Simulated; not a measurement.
# Co4Te4Ni, a composed functional: a self-consistent calculation at fixed positions

Program: an electronic-structure code (development build), plane waves with its own PAW datasets. The cell is a crystal's, with a point defect. It was generated, and needn't be a real material.

## Input

Lengths are in Å, energies in eV and positions fractional. Keys for the starting density, mixing and convergence are left out.

```yaml
crystal:
  lattice:
    - [1.975868, 3.465368, -5.343028]
    - [-1.963355, 3.419186, -0.02446]
    - [1.958702, 3.377542, 5.281663]
  atoms:
    - { symbol: Co, position: [0.000729, 0.092522, 0.030318] }
    - { symbol: Co, position: [0.491491, 0.970673, 0.468013] }
    - { symbol: Co, position: [0.203959, 0.995022, 0.730911] }
    - { symbol: Co, position: [0.721351, 0.107613, 0.217803] }
    - { symbol: Te, position: [0.06376, 0.339434, 0.289698] }
    - { symbol: Te, position: [0.518094, 0.33427, 0.765033] }
    - { symbol: Te, position: [0.446273, 0.72991, 0.201259] }
    - { symbol: Te, position: [0.983302, 0.717898, 0.708797] }
    - { symbol: Ni, position: [0.258879, 0.405517, 0.046507] }
kpoints:
  mp_grid: { grid: [3, 5, 3], shift: [0.0, 0.5, 0.0] }
magnetization:
  spin_polarized: false
scf:
  occupations: { method: fermi_dirac }
  lower_state_search: "off"
hamiltonian:
  pseudopotentials: { kind: paw }
  xc:
    exchange: { pbe: { weight: 1.0, kappa: 1.131, mu: 0.2502 } }
    correlation: { pbe: { weight: 1.0, beta: 0.039 } }
basis:
  ecutwfc: 420
```

## Result

- Free energy: -54557.9974 eV per cell, -6061.9997 eV per atom (its zero depends on the PAW datasets)
- Energy extrapolated to zero smearing: -54557.8626 eV per cell
- Valence electrons: 150
- k-points at the start of the run: 23
- Spin: not polarised

Electrons near each atom are the smooth valence density's integral over a sphere (radii in Å: Co 1.39, Te 1.40, Ni 1.38). The spheres may overlap, only waves up to 11 Å⁻¹ are summed, and the values aren't ionic charges.

| Atom | Electrons |
|---|---|
| Co 1 | 17.19 |
| Co 2 | 17.17 |
| Co 3 | 17.37 |
| Co 4 | 16.80 |
| Te 5 | 14.55 |
| Te 6 | 14.21 |
| Te 7 | 14.67 |
| Te 8 | 14.77 |
| Ni 9 | 19.04 |

Long-wave Fourier components of the smooth valence density, as its integral over the cell times exp(-iG·r), in electrons:

| h k l | d, Å | Re | Im |
|---|---|---|---|
| 1 0 0 | 5.767 | 0.49 | -23.8 |
| 0 0 1 | 5.710 | 15.7 | -10.1 |
| 1 0 -1 | 5.312 | 4.25 | -17.5 |
| 1 1 0 | 3.711 | 0.65 | 3.95 |
| 0 1 1 | 3.681 | -24.1 | -16.7 |
| 1 1 1 | 3.420 | 15.7 | 16.2 |
| 1 0 1 | 3.410 | 27.7 | -2.82 |
| 0 1 0 | 3.406 | 22.2 | -18.3 |
| 2 0 -1 | 3.157 | -17.9 | -2.20 |
| 1 0 -2 | 3.129 | 3.82 | -1.38 |
| 2 1 0 | 2.897 | -13.1 | 5.73 |
| 2 0 0 | 2.884 | 20.5 | -9.59 |
| 1 1 -1 | 2.874 | 24.8 | 1.44 |
| 1 -1 -1 | 2.860 | -30.2 | 3.90 |

This state isn't known to be the ground state.
